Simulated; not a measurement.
# Nb4Mn2Ba6O17F, r2SCAN: a self-consistent calculation at fixed positions

Program: an electronic-structure code (development build), plane waves with its own PAW datasets. The cell is a crystal's, with a point defect. It was generated, and needn't be a real material.

## Input

Lengths are in Å, energies in eV and positions fractional. Keys for the starting density, mixing and convergence are left out.

```yaml
crystal:
  lattice:
    - [5.695992, -0.048962, -0.001831]
    - [-0.084795, 10.131255, 0.043703]
    - [-0.002251, 0.031011, 6.598804]
  atoms:
    - { symbol: Nb, position: [0.996034, 0.324561, 0.174661] }
    - { symbol: Nb, position: [0.504522, 0.833855, 0.177173] }
    - { symbol: Nb, position: [0.501934, 0.160852, 0.827862] }
    - { symbol: Nb, position: [0.001938, 0.672357, 0.814275] }
    - { symbol: Mn, position: [0.98974, 0.996657, 0.501908] }
    - { symbol: Mn, position: [0.483769, 0.501295, 0.521155] }
    - { symbol: Ba, position: [0.991183, 0.996627, 0.999364] }
    - { symbol: Ba, position: [0.489462, 0.501735, 0.004359] }
    - { symbol: Ba, position: [0.995399, 0.33059, 0.66218] }
    - { symbol: Ba, position: [0.507737, 0.833893, 0.674736] }
    - { symbol: Ba, position: [0.502796, 0.170451, 0.326873] }
    - { symbol: Ba, position: [0.998434, 0.666348, 0.329831] }
    - { symbol: O, position: [0.000198, 0.494678, 0.991972] }
    - { symbol: O, position: [0.504138, 0.997081, 0.998415] }
    - { symbol: O, position: [0.750378, 0.253135, 0.997729] }
    - { symbol: O, position: [0.251799, 0.747204, 0.014853] }
    - { symbol: O, position: [0.749118, 0.74587, 0.995903] }
    - { symbol: O, position: [0.252904, 0.256833, 0.990271] }
    - { symbol: O, position: [0.988883, 0.172391, 0.325551] }
    - { symbol: O, position: [0.486623, 0.673959, 0.333953] }
    - { symbol: F, position: [0.734769, 0.91365, 0.323473] }
    - { symbol: O, position: [0.237123, 0.40946, 0.322834] }
    - { symbol: O, position: [0.756643, 0.423892, 0.320443] }
    - { symbol: O, position: [0.266054, 0.912176, 0.310822] }
    - { symbol: O, position: [0.760173, 0.588926, 0.68225] }
    - { symbol: O, position: [0.257514, 0.081825, 0.680006] }
    - { symbol: O, position: [0.001169, 0.833375, 0.669038] }
    - { symbol: O, position: [0.498086, 0.331626, 0.682695] }
    - { symbol: O, position: [0.735941, 0.086334, 0.67513] }
    - { symbol: O, position: [0.221976, 0.589159, 0.685204] }
kpoints:
  mp_grid: { grid: [3, 2, 3], shift: [0.0, 0.0, 0.5] }
magnetization:
  spin_polarized: false
scf:
  occupations: { method: methfessel_paxton, width: 0.1688 }
  lower_state_search: "off"
hamiltonian:
  pseudopotentials: { kind: paw }
  xc: r2scan
total_charge: 1
basis:
  ecutwfc: 500
```

## Result

- Free energy: -72374.0723 eV per cell, -2412.4691 eV per atom (its zero depends on the PAW datasets)
- Energy extrapolated to zero smearing: -72374.0595 eV per cell
- Valence electrons: 250
- k-points at the start of the run: 10
- Spin: not polarised

Electrons near each atom are the smooth valence density's integral over a sphere (radii in Å: Nb 1.40, Mn 1.40, Ba 1.40, O 0.95, F 0.96). The spheres may overlap, only waves up to 11 Å⁻¹ are summed, and the values aren't ionic charges.

| Atom | Electrons |
|---|---|
| Nb 1 | 12.45 |
| Nb 2 | 12.70 |
| Nb 3 | 12.43 |
| Nb 4 | 12.79 |
| Mn 5 | 14.70 |
| Mn 6 | 14.56 |
| Ba 7 | 7.44 |
| Ba 8 | 7.44 |
| Ba 9 | 7.44 |
| Ba 10 | 7.44 |
| Ba 11 | 7.43 |
| Ba 12 | 7.44 |
| O 13 | 5.77 |
| O 14 | 5.84 |
| O 15 | 5.85 |
| O 16 | 5.82 |
| O 17 | 5.82 |
| O 18 | 5.81 |
| O 19 | 5.83 |
| O 20 | 5.76 |
| F 21 | 6.91 |
| O 22 | 5.79 |
| O 23 | 5.74 |
| O 24 | 5.82 |
| O 25 | 5.82 |
| O 26 | 5.79 |
| O 27 | 5.82 |
| O 28 | 5.75 |
| O 29 | 5.82 |
| O 30 | 5.90 |

Long-wave Fourier components of the smooth valence density, as its integral over the cell times exp(-iG·r), in electrons:

| h k l | d, Å | Re | Im |
|---|---|---|---|
| 0 1 0 | 10.130 | 1.52 | 1.49 |
| 0 0 1 | 6.599 | -3.29 | 1.63 |
| 1 0 0 | 5.695 | 0.04 | 1.59 |
| 0 1 1 | 5.552 | -0.17 | -3.36 |
| 0 1 -1 | 5.506 | -0.34 | 0.84 |
| 0 2 0 | 5.065 | 3.15 | 1.80 |
| 1 -1 0 | 5.001 | 2.72 | 4.34 |
| 1 1 0 | 4.929 | 2.99 | 3.70 |
| 1 0 -1 | 4.313 | -2.23 | -0.17 |
| 1 0 1 | 4.310 | -0.97 | -0.58 |
| 0 2 1 | 4.035 | -0.62 | 2.63 |
| 0 2 -1 | 4.000 | -57.9 | -2.21 |
| 1 -1 -1 | 3.995 | -58.4 | -3.44 |
| 1 -1 1 | 3.976 | -0.42 | 0.39 |

This state isn't known to be the ground state.
